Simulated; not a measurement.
# SbCl6Rb2, a composed functional: a self-consistent calculation at fixed positions

Program: an electronic-structure code (development build), plane waves with its own PAW datasets. The cell matches entry 1518096 of the Crystallography Open Database, at 0.977 times its volume per atom.

## Input

Lengths are in Å, energies in eV and positions fractional. Keys for the starting density, mixing and convergence are left out.

```yaml
crystal:
  lattice:
    - [0.0, 5.03147, 5.03147]
    - [5.03147, 0.0, 5.03147]
    - [5.03147, 5.03147, 0.0]
  atoms:
    - { symbol: Sb, position: [0.0, 0.0, 0.0] }
    - { symbol: Cl, position: [0.7603, 0.2397, 0.2397] }
    - { symbol: Cl, position: [0.2397, 0.7603, 0.2397] }
    - { symbol: Cl, position: [0.2397, 0.7603, 0.7603] }
    - { symbol: Cl, position: [0.7603, 0.2397, 0.7603] }
    - { symbol: Cl, position: [0.2397, 0.2397, 0.7603] }
    - { symbol: Cl, position: [0.7603, 0.7603, 0.2397] }
    - { symbol: Rb, position: [0.25, 0.25, 0.25] }
    - { symbol: Rb, position: [0.75, 0.75, 0.75] }
kpoints:
  mp_grid: { grid: [2, 2, 2], shift: [0, 0, 0] }
magnetization:
  spin_polarized: false
scf:
  occupations: { method: fermi_dirac, width: 0.0209 }
hamiltonian:
  pseudopotentials: { kind: paw }
  xc:
    exchange: pbe
    correlation: pbe
    exx: { coeff: 0.449, omega: 0.276 }
basis:
  ecutwfc: 420
```

## Result

The hybrid ran on the mesh above. Its free energy and density were then corrected to a 3×3×3 mesh, by adding the change that a PBE run showed between the two meshes.

- Free energy: -19531.4556 eV per cell, -2170.1617 eV per atom (its zero depends on the PAW datasets)
- Valence electrons: 75
- k-points at the start of the run: 3
- Spin: not polarised

Electrons near each atom are the smooth valence density's integral over a sphere (radii in Å: Sb 1.40, Cl 1.28, Rb 1.40). The spheres may overlap, only waves up to 11 Å⁻¹ are summed, and the values aren't ionic charges.

| Atom | Electrons |
|---|---|
| Sb 1 | 13.19 |
| Cl 2 | 6.28 |
| Cl 3 | 6.28 |
| Cl 4 | 6.28 |
| Cl 5 | 6.28 |
| Cl 6 | 6.28 |
| Cl 7 | 6.28 |
| Rb 8 | 7.44 |
| Rb 9 | 7.44 |

Long-wave Fourier components of the smooth valence density, as its integral over the cell times exp(-iG·r), in electrons:

| h k l | d, Å | Re | Im |
|---|---|---|---|
| 0 0 1 | 5.810 | 14.7 | 0.00 |
| 0 1 0 | 5.810 | 14.7 | 0.00 |
| 1 0 0 | 5.810 | 14.7 | 0.00 |
| 1 1 1 | 5.810 | 14.7 | 0.00 |
| 0 1 1 | 5.032 | 10.0 | 0.00 |
| 1 0 1 | 5.032 | 10.0 | 0.00 |
| 1 1 0 | 5.032 | 10.0 | 0.00 |
| 0 1 -1 | 3.558 | 11.3 | 0.00 |
| 1 0 -1 | 3.558 | 11.3 | 0.00 |
| 1 1 2 | 3.558 | 11.3 | 0.00 |
| 1 2 1 | 3.558 | 11.3 | 0.00 |
| 1 -1 0 | 3.558 | 11.3 | 0.00 |
| 2 1 1 | 3.558 | 11.3 | 0.00 |
| 0 1 2 | 3.034 | 8.33 | 0.00 |

This state isn't known to be the ground state.
